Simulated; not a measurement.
# CaSr2As2, a composed functional: a self-consistent calculation at fixed positions

Program: an electronic-structure code (development build), plane waves with its own PAW datasets. The cell is a known structure type with other elements put in, at an estimated volume. It was generated, and needn't be a real material.

## Input

Lengths are in Å, energies in eV and positions fractional. Keys for the starting density, mixing and convergence are left out.

```yaml
crystal:
  lattice:
    - [2.353407, 4.076221, 0.0]
    - [-2.353407, 4.076221, 0.0]
    - [0.0, 0.0, 7.732624]
  atoms:
    - { symbol: Ca, position: [0.0, 0.0, 0.0] }
    - { symbol: Sr, position: [0.3333, 0.3334, 0.6342] }
    - { symbol: Sr, position: [0.6667, 0.6666, 0.3658] }
    - { symbol: As, position: [0.3333, 0.3334, 0.2507] }
    - { symbol: As, position: [0.6667, 0.6666, 0.7493] }
kpoints:
  mp_grid: { grid: [5, 5, 3], shift: [0.0, 0.0, 0.0] }
magnetization:
  spin_polarized: false
scf:
  occupations: { method: fermi_dirac, width: 0.0266 }
  lower_state_search: "off"
hamiltonian:
  pseudopotentials: { kind: paw }
  xc:
    exchange: { pbe: { weight: 1.0, kappa: 1.02, mu: 0.1594 } }
    correlation: { pbe: { weight: 1.0, beta: 0.0376 } }
basis:
  ecutwfc: 420
```

## Result

- Free energy: -18524.5398 eV per cell, -3704.9080 eV per atom (its zero depends on the PAW datasets)
- Energy extrapolated to zero smearing: -18524.5398 eV per cell
- Valence electrons: 60
- k-points at the start of the run: 24
- Spin: not polarised

Electrons near each atom are the smooth valence density's integral over a sphere (radii in Å: Ca 1.40, Sr 1.40, As 1.40). The spheres may overlap, only waves up to 11 Å⁻¹ are summed, and the values aren't ionic charges.

| Atom | Electrons |
|---|---|
| Ca 1 | 8.29 |
| Sr 2 | 8.21 |
| Sr 3 | 8.21 |
| As 4 | 14.23 |
| As 5 | 14.23 |

Long-wave Fourier components of the smooth valence density, as its integral over the cell times exp(-iG·r), in electrons:

| h k l | d, Å | Re | Im |
|---|---|---|---|
| 0 0 1 | 7.733 | -2.72 | 0.00 |
| 1 0 0 | 4.076 | -11.4 | 0.00 |
| 1 1 0 | 4.076 | -11.4 | 0.00 |
| 0 1 0 | 4.076 | -11.5 | 0.00 |
| 0 0 2 | 3.866 | -18.4 | 0.00 |
| 1 0 1 | 3.606 | -2.23 | 0.00 |
| 1 0 -1 | 3.606 | 22.7 | 0.00 |
| 1 1 1 | 3.606 | 22.7 | 0.00 |
| 1 1 -1 | 3.606 | -2.23 | 0.00 |
| 0 1 1 | 3.606 | -2.22 | 0.00 |
| 0 1 -1 | 3.606 | 22.7 | 0.00 |
| 1 0 2 | 2.805 | 8.14 | 0.00 |
| 1 0 -2 | 2.805 | 22.5 | 0.00 |
| 1 1 2 | 2.805 | 22.5 | 0.00 |

This state isn't known to be the ground state.
